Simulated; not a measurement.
# ScGeHGa, HSE06 with spin-orbit coupling: a self-consistent calculation at fixed positions

Program: an electronic-structure code (development build), plane waves with its own PAW datasets. The cell is a known structure type with other elements put in, then strained and with its atoms displaced. It was generated, and needn't be a real material.

## Input

Lengths are in Å, energies in eV and positions fractional. Keys for the starting density, mixing and convergence are left out.

```yaml
crystal:
  lattice:
    - [4.247963, -0.025596, 0.005581]
    - [-2.146148, 3.519174, 0.027126]
    - [0.006463, 0.040002, 4.943052]
  atoms:
    - { symbol: Sc, position: [0.022663, 0.990999, 0.008591] }
    - { symbol: Ge, position: [0.31257, 0.638404, 0.447292] }
    - { symbol: H, position: [0.639985, 0.304021, 0.936455] }
    - { symbol: Ga, position: [0.700933, 0.3627, 0.601448] }
kpoints:
  mp_grid: { grid: [3, 3, 2], shift: [0, 0, 0] }
magnetization:
  noncollinear: true
  spin_orbit: true
scf:
  occupations: { method: methfessel_paxton, width: 0.0852 }
hamiltonian:
  pseudopotentials: { kind: paw_fr }
  xc: hse06
basis:
  ecutwfc: 420
```

## Result

The hybrid ran on the mesh above. Its free energy and density were then corrected to a 5×5×4 mesh, by adding the change that a PBE run showed between the two meshes.

- Free energy: -10229.7232 eV per cell, -2557.4308 eV per atom (its zero depends on the PAW datasets)
- Valence electrons: 39
- k-points at the start of the run: 10
- Spin: spinor wavefunctions, with every site's spin moment under 0.01 μB

Electrons near each atom are the smooth valence density's integral over a sphere (radii in Å: Sc 1.40, Ge 1.40, H 0.66, Ga 1.40). The spheres may overlap, only waves up to 11 Å⁻¹ are summed, and the values aren't ionic charges.

| Atom | Electrons |
|---|---|
| Sc 1 | 9.20 |
| Ge 2 | 12.97 |
| H 3 | 0.67 |
| Ga 4 | 12.26 |

Long-wave Fourier components of the smooth valence density, as its integral over the cell times exp(-iG·r), in electrons:

| h k l | d, Å | Re | Im |
|---|---|---|---|
| 0 0 1 | 4.942 | -11.0 | 2.58 |
| 1 -1 0 | 3.653 | -3.57 | -1.06 |
| 1 0 0 | 3.613 | -0.58 | -0.84 |
| 0 1 0 | 3.506 | -6.48 | 0.27 |
| 1 -1 -1 | 2.947 | 6.11 | -1.83 |
| 1 0 1 | 2.932 | 2.99 | 0.17 |
| 1 -1 1 | 2.929 | 21.0 | -5.44 |
| 1 0 -1 | 2.902 | 19.3 | 1.94 |
| 0 1 1 | 2.882 | 22.7 | -3.48 |
| 0 1 -1 | 2.837 | 9.43 | 0.21 |
| 0 0 2 | 2.471 | 14.6 | -2.68 |
| 2 -1 0 | 2.124 | 19.2 | -2.54 |
| 1 -2 0 | 2.058 | 18.8 | -1.73 |
| 1 -1 -2 | 2.053 | 9.82 | 1.48 |

This state isn't known to be the ground state.
